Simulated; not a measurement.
# Ru3YbB2, PBE0: a self-consistent calculation at fixed positions

Program: an electronic-structure code (development build), plane waves with its own PAW datasets. The cell is a crystal's, with a point defect. It was generated, and needn't be a real material.

## Input

Lengths are in Å, energies in eV and positions fractional. Keys for the starting density, mixing and convergence are left out.

```yaml
crystal:
  lattice:
    - [2.714615, 4.819912, -0.05182]
    - [-2.809301, 4.87458, 0.065132]
    - [-0.064504, 0.004239, 3.016926]
  atoms:
    - { symbol: Ru, position: [0.542186, 0.512093, 0.529322] }
    - { symbol: Ru, position: [0.506781, 0.030218, 0.479976] }
    - { symbol: Ru, position: [0.083822, 0.454539, 0.496789] }
    - { symbol: Yb, position: [0.994957, 0.98023, 0.979357] }
    - { symbol: B, position: [0.340649, 0.325186, 0.950453] }
    - { symbol: B, position: [0.696271, 0.672723, 0.097538] }
kpoints:
  mp_grid: { grid: [2, 2, 4], shift: [0, 0, 0] }
magnetization:
  spin_polarized: false
scf:
  occupations: { method: cold, width: 0.0204 }
hamiltonian:
  pseudopotentials: { kind: paw }
  xc: pbe0
basis:
  ecutwfc: 420
```

## Result

The hybrid ran on the mesh above. Its free energy and density were then corrected to a 4×4×6 mesh, by adding the change that a PBE run showed between the two meshes.

- Free energy: -31743.3082 eV per cell, -5290.5514 eV per atom (its zero depends on the PAW datasets)
- Valence electrons: 78
- k-points at the start of the run: 12
- Spin: not polarised

Electrons near each atom are the smooth valence density's integral over a sphere (radii in Å: Ru 1.40, Yb 1.40, B 1.15). The spheres may overlap, only waves up to 11 Å⁻¹ are summed, and the values aren't ionic charges.

| Atom | Electrons |
|---|---|
| Ru 1 | 15.43 |
| Ru 2 | 15.70 |
| Ru 3 | 15.90 |
| Yb 4 | 22.20 |
| B 5 | 3.73 |
| B 6 | 3.04 |

Long-wave Fourier components of the smooth valence density, as its integral over the cell times exp(-iG·r), in electrons:

| h k l | d, Å | Re | Im |
|---|---|---|---|
| 1 1 0 | 4.846 | 4.44 | 5.22 |
| 0 1 0 | 4.837 | 5.39 | -2.65 |
| 1 0 0 | 4.756 | 4.01 | -1.70 |
| 0 0 1 | 3.015 | -9.99 | 2.14 |
| 1 2 0 | 2.812 | 10.0 | 12.1 |
| 2 1 0 | 2.765 | 12.5 | 11.5 |
| 1 -1 0 | 2.760 | 11.6 | 1.84 |
| 0 1 1 | 2.604 | 22.4 | 4.65 |
| 1 0 -1 | 2.588 | 22.6 | 0.67 |
| 1 1 1 | 2.562 | 21.6 | 6.12 |
| 1 1 -1 | 2.558 | 22.1 | -3.29 |
| 0 1 -1 | 2.516 | 21.2 | 5.11 |
| 1 0 1 | 2.506 | 22.7 | 3.43 |
| 2 2 0 | 2.423 | 32.5 | -7.49 |

This state isn't known to be the ground state.
